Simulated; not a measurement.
# Be3F6, a composed functional: a self-consistent calculation at fixed positions

Program: an electronic-structure code (development build), plane waves with its own PAW datasets. The cell is strained, with displaced atoms. It was generated, and needn't be a real material.

## Input

Lengths are in Å, energies in eV and positions fractional. Keys for the starting density, mixing and convergence are left out.

```yaml
crystal:
  lattice:
    - [2.512355, 4.274932, 0.049939]
    - [-2.378246, 4.197504, 0.004735]
    - [0.049632, 0.034659, 5.452479]
  atoms:
    - { symbol: Be, position: [0.503533, 0.502189, 0.989365] }
    - { symbol: Be, position: [0.527574, 0.989486, 0.321476] }
    - { symbol: Be, position: [0.983185, 0.489127, 0.644038] }
    - { symbol: F, position: [0.188903, 0.212716, 0.501091] }
    - { symbol: F, position: [0.805488, 0.409109, 0.830976] }
    - { symbol: F, position: [0.590296, 0.175547, 0.18] }
    - { symbol: F, position: [0.790265, 0.794226, 0.49903] }
    - { symbol: F, position: [0.189346, 0.600167, 0.85188] }
    - { symbol: F, position: [0.417052, 0.804218, 0.180668] }
kpoints:
  mp_grid: { grid: [4, 4, 4], shift: [0.5, 0.5, 0.0] }
magnetization:
  spin_polarized: false
scf:
  occupations: { method: fermi_dirac }
  lower_state_search: "off"
hamiltonian:
  pseudopotentials: { kind: paw }
  xc:
    exchange: { pbe: { weight: 1.0, kappa: 0.971, mu: 0.2789 } }
    correlation: pbesol
basis:
  ecutwfc: 420
```

## Result

- Free energy: -5194.3395 eV per cell, -577.1488 eV per atom (its zero depends on the PAW datasets)
- Energy extrapolated to zero smearing: -5194.3395 eV per cell
- Valence electrons: 48
- k-points at the start of the run: 32
- Spin: not polarised

Electrons near each atom are the smooth valence density's integral over a sphere (radii in Å: Be 1.31, F 0.96). The spheres may overlap, only waves up to 11 Å⁻¹ are summed, and the values aren't ionic charges.

| Atom | Electrons |
|---|---|
| Be 1 | 4.17 |
| Be 2 | 7.01 |
| Be 3 | 6.04 |
| F 4 | 6.84 |
| F 5 | 6.84 |
| F 6 | 6.88 |
| F 7 | 6.85 |
| F 8 | 6.77 |
| F 9 | 6.83 |

Long-wave Fourier components of the smooth valence density, as its integral over the cell times exp(-iG·r), in electrons:

| h k l | d, Å | Re | Im |
|---|---|---|---|
| 0 0 1 | 5.452 | -0.54 | -0.96 |
| 1 0 0 | 4.293 | -3.09 | 0.76 |
| 1 1 0 | 4.234 | -6.68 | -0.50 |
| 0 1 0 | 4.177 | -2.96 | 0.57 |
| 1 0 1 | 3.409 | -6.37 | 12.7 |
| 1 1 1 | 3.364 | 13.7 | 2.05 |
| 1 0 -1 | 3.337 | -6.10 | -14.1 |
| 0 1 -1 | 3.331 | -6.98 | 13.8 |
| 1 1 -1 | 3.324 | 12.3 | 0.17 |
| 0 1 1 | 3.301 | -6.13 | -12.3 |
| 0 0 2 | 2.726 | -0.50 | 1.38 |
| 2 1 0 | 2.479 | -4.19 | -1.10 |
| 1 -1 0 | 2.444 | -6.34 | 1.28 |
| 1 2 0 | 2.412 | -5.09 | 1.27 |

This state isn't known to be the ground state.
